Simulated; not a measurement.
# N2Cd2S8Li4, a composed functional: a self-consistent calculation at fixed positions

Program: an electronic-structure code (development build), plane waves with its own PAW datasets. The cell is a known structure type with other elements put in, at an estimated volume, with no exact symmetry. It was generated, and needn't be a real material.

## Input

Lengths are in Å, energies in eV and positions fractional. Keys for the starting density, mixing and convergence are left out.

```yaml
crystal:
  lattice:
    - [7.68853255, -0.01286066, 0.08329833]
    - [-0.01126574, 6.68084088, -0.03065703]
    - [0.06793903, -0.0285457, 6.21085582]
  atoms:
    - { symbol: "N", position: [0.505363, 0.164013, 0.79414] }
    - { symbol: "N", position: [0.007346, 0.836777, 0.314998] }
    - { symbol: Cd, position: [0.488873, 0.842151, 0.299844] }
    - { symbol: Cd, position: [0.01108, 0.189324, 0.804235] }
    - { symbol: S, position: [0.49327, 0.185002, 0.154831] }
    - { symbol: S, position: [0.987103, 0.806303, 0.672508] }
    - { symbol: S, position: [0.499224, 0.84345, 0.707846] }
    - { symbol: S, position: [0.011524, 0.157732, 0.179218] }
    - { symbol: S, position: [0.267213, 0.340255, 0.683027] }
    - { symbol: S, position: [0.234594, 0.661252, 0.176779] }
    - { symbol: S, position: [0.753317, 0.349366, 0.681572] }
    - { symbol: S, position: [0.748434, 0.650471, 0.160478] }
    - { symbol: Li, position: [0.246845, 0.330329, 0.324582] }
    - { symbol: Li, position: [0.264246, 0.679969, 0.807181] }
    - { symbol: Li, position: [0.734128, 0.32891, 0.303661] }
    - { symbol: Li, position: [0.740729, 0.671414, 0.812144] }
kpoints:
  mp_grid: { grid: [3, 3, 3], shift: [0.5, 0.0, 0.5] }
magnetization:
  spin_polarized: false
scf:
  occupations: { method: fermi_dirac, width: 0.015 }
  lower_state_search: "off"
hamiltonian:
  pseudopotentials: { kind: paw }
  xc: { exchange: { rpw86: 0.83, slater: 0.17 }, correlation: pbesol }
basis:
  ecutwfc: 420
```

## Result

- Free energy: -25398.5325 eV per cell, -1587.4083 eV per atom (its zero depends on the PAW datasets)
- Energy extrapolated to zero smearing: -25398.5283 eV per cell
- Valence electrons: 110
- k-points at the start of the run: 14
- Spin: not polarised

Electrons near each atom are the smooth valence density's integral over a sphere (radii in Å: N 1.02, Cd 1.40, S 1.32, Li 1.40). The spheres may overlap, only waves up to 11 Å⁻¹ are summed, and the values aren't ionic charges.

| Atom | Electrons |
|---|---|
| N 1 | 4.24 |
| N 2 | 4.21 |
| Cd 3 | 18.86 |
| Cd 4 | 18.99 |
| S 5 | 5.17 |
| S 6 | 5.09 |
| S 7 | 5.20 |
| S 8 | 5.19 |
| S 9 | 5.24 |
| S 10 | 5.17 |
| S 11 | 5.17 |
| S 12 | 5.14 |
| Li 13 | 3.17 |
| Li 14 | 3.18 |
| Li 15 | 3.05 |
| Li 16 | 3.43 |

Long-wave Fourier components of the smooth valence density, as its integral over the cell times exp(-iG·r), in electrons:

| h k l | d, Å | Re | Im |
|---|---|---|---|
| 1 0 0 | 7.687 | -0.61 | -2.75 |
| 0 1 0 | 6.681 | 14.6 | -1.44 |
| 0 0 1 | 6.210 | 1.88 | 1.04 |
| 1 -1 0 | 5.051 | -2.43 | 19.6 |
| 1 1 0 | 5.035 | -3.52 | -23.3 |
| 1 0 1 | 4.883 | 5.63 | 22.9 |
| 1 0 -1 | 4.780 | 7.83 | -21.9 |
| 0 1 -1 | 4.569 | -26.3 | -6.02 |
| 0 1 1 | 4.528 | 25.0 | -11.5 |
| 1 -1 1 | 3.959 | 1.93 | 12.0 |
| 1 1 1 | 3.925 | 3.31 | 4.60 |
| 1 1 -1 | 3.897 | 1.45 | -8.63 |
| 1 -1 -1 | 3.878 | 5.64 | -9.73 |
| 2 0 0 | 3.844 | 29.1 | -0.38 |

This state isn't known to be the ground state.
